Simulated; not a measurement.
# GeSrLi2S4, r2SCAN with spin-orbit coupling: a self-consistent calculation at fixed positions

Program: an electronic-structure code (development build), plane waves with its own PAW datasets. The cell is a known structure type with other elements put in, at an estimated volume. It was generated, and needn't be a real material.

## Input

Lengths are in Å, energies in eV and positions fractional. Keys for the starting density, mixing and convergence are left out.

```yaml
crystal:
  lattice:
    - [-3.241947, 3.241947, 3.854894]
    - [3.241947, -3.241947, 3.854894]
    - [3.241947, 3.241947, -3.854894]
  atoms:
    - { symbol: Ge, position: [0.0, 0.0, 0.0] }
    - { symbol: Sr, position: [0.5, 0.5, 0.0] }
    - { symbol: Li, position: [0.25, 0.75, 0.5] }
    - { symbol: Li, position: [0.75, 0.25, 0.5] }
    - { symbol: S, position: [0.03526, 0.03526, 0.4132] }
    - { symbol: S, position: [0.96474, 0.37794, 0.0] }
    - { symbol: S, position: [0.62206, 0.62206, 0.5868] }
    - { symbol: S, position: [0.37794, 0.96474, 0.0] }
kpoints:
  mp_grid: { grid: [4, 4, 4], shift: [0.0, 0.0, 0.0] }
magnetization:
  noncollinear: true
  spin_orbit: true
scf:
  occupations: { method: fermi_dirac }
hamiltonian:
  pseudopotentials: { kind: paw_fr }
  xc: r2scan
basis:
  ecutwfc: 500
```

## Result

- Free energy: -11894.4325 eV per cell, -1486.8041 eV per atom (its zero depends on the PAW datasets)
- Energy extrapolated to zero smearing: -11894.4325 eV per cell
- Valence electrons: 54
- k-points at the start of the run: 64 (the crystal's symmetry wasn't imposed)
- Spin: spinor wavefunctions, with every site's spin moment under 0.01 μB

Electrons near each atom are the smooth valence density's integral over a sphere (radii in Å: Ge 1.40, Sr 1.40, Li 1.40, S 1.32). The spheres may overlap, only waves up to 11 Å⁻¹ are summed, and the values aren't ionic charges.

| Atom | Electrons |
|---|---|
| Ge 1 | 13.08 |
| Sr 2 | 8.01 |
| Li 3 | 2.96 |
| Li 4 | 2.96 |
| S 5 | 5.39 |
| S 6 | 5.39 |
| S 7 | 5.39 |
| S 8 | 5.39 |

Long-wave Fourier components of the smooth valence density, as its integral over the cell times exp(-iG·r), in electrons:

| h k l | d, Å | Re | Im |
|---|---|---|---|
| 0 1 0 | 4.962 | 7.00 | 0.00 |
| 0 1 -1 | 4.962 | 7.00 | 0.00 |
| 1 0 0 | 4.962 | 7.00 | 0.00 |
| 1 0 -1 | 4.962 | 7.00 | 0.00 |
| 0 0 1 | 4.585 | 14.9 | 0.00 |
| 1 -1 0 | 4.585 | 14.9 | 0.00 |
| 1 1 -1 | 3.855 | 4.25 | 0.00 |
| 1 -1 1 | 3.242 | 8.46 | 0.00 |
| 1 -1 -1 | 3.242 | 8.46 | 0.00 |
| 0 2 -1 | 2.951 | 17.3 | 8.12 |
| 1 1 0 | 2.951 | 17.3 | -8.12 |
| 1 1 -2 | 2.951 | 17.3 | -8.12 |
| 2 0 -1 | 2.951 | 17.3 | 8.12 |
| 0 1 1 | 2.714 | 3.98 | -4.00 |

This state isn't known to be the ground state.
